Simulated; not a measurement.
# WSr2O6Co, PBE: a self-consistent calculation at fixed positions

Program: an electronic-structure code (development build), plane waves with its own PAW datasets. The cell is strained, with displaced atoms. It was generated, and needn't be a real material.

## Input

Lengths are in Å, energies in eV and positions fractional. Keys for the starting density, mixing and convergence are left out.

```yaml
crystal:
  lattice:
    - [-0.004334, 3.996785, 3.968717]
    - [3.898642, -0.000871, 3.965254]
    - [3.902471, 3.997151, -0.0047]
  atoms:
    - { symbol: W, position: [0.99462, 0.02824, 0.98007] }
    - { symbol: Sr, position: [0.226237, 0.278072, 0.241246] }
    - { symbol: Sr, position: [0.772361, 0.718772, 0.761722] }
    - { symbol: O, position: [0.737358, 0.243828, 0.252072] }
    - { symbol: O, position: [0.284678, 0.710972, 0.27823] }
    - { symbol: O, position: [0.328283, 0.724288, 0.709501] }
    - { symbol: O, position: [0.727192, 0.258902, 0.795907] }
    - { symbol: O, position: [0.271555, 0.242261, 0.734744] }
    - { symbol: O, position: [0.753084, 0.788679, 0.217564] }
    - { symbol: Co, position: [0.461743, 0.489431, 0.529749] }
kpoints:
  mp_grid: { grid: [4, 4, 4], shift: [0.5, 0.0, 0.5] }
magnetization:
  spin_polarized: false
scf:
  occupations: { method: fermi_dirac }
  lower_state_search: "off"
hamiltonian:
  pseudopotentials: { kind: paw }
  xc: pbe
basis:
  ecutwfc: 420
```

## Result

- Free energy: -26008.6411 eV per cell, -2600.8641 eV per atom (its zero depends on the PAW datasets)
- Energy extrapolated to zero smearing: -26008.5598 eV per cell
- Valence electrons: 87
- k-points at the start of the run: 32
- Spin: not polarised

Electrons near each atom are the smooth valence density's integral over a sphere (radii in Å: W 1.40, Sr 1.40, O 0.95, Co 1.39). The spheres may overlap, only waves up to 11 Å⁻¹ are summed, and the values aren't ionic charges.

| Atom | Electrons |
|---|---|
| W 1 | 13.25 |
| Sr 2 | 8.04 |
| Sr 3 | 8.05 |
| O 4 | 5.73 |
| O 5 | 5.71 |
| O 6 | 5.75 |
| O 7 | 5.79 |
| O 8 | 5.80 |
| O 9 | 5.70 |
| Co 10 | 18.54 |

Long-wave Fourier components of the smooth valence density, as its integral over the cell times exp(-iG·r), in electrons:

| h k l | d, Å | Re | Im |
|---|---|---|---|
| 0 0 1 | 4.571 | -3.71 | 3.62 |
| 1 0 0 | 4.571 | -7.64 | -2.38 |
| 0 1 0 | 4.565 | -7.86 | -2.99 |
| 1 1 1 | 4.564 | -3.09 | -1.98 |
| 1 0 1 | 3.997 | 21.6 | 4.91 |
| 1 1 0 | 3.969 | 20.4 | 4.04 |
| 0 1 1 | 3.903 | 21.2 | -5.22 |
| 0 1 -1 | 2.817 | 18.6 | 0.32 |
| 2 1 1 | 2.816 | 17.3 | 5.63 |
| 1 -1 0 | 2.793 | 18.9 | 7.16 |
| 1 1 2 | 2.792 | 19.2 | 3.21 |
| 1 0 -1 | 2.786 | 18.3 | 10.6 |
| 1 2 1 | 2.780 | 18.0 | 0.45 |
| 1 0 2 | 2.404 | -5.77 | 3.15 |

This state isn't known to be the ground state.
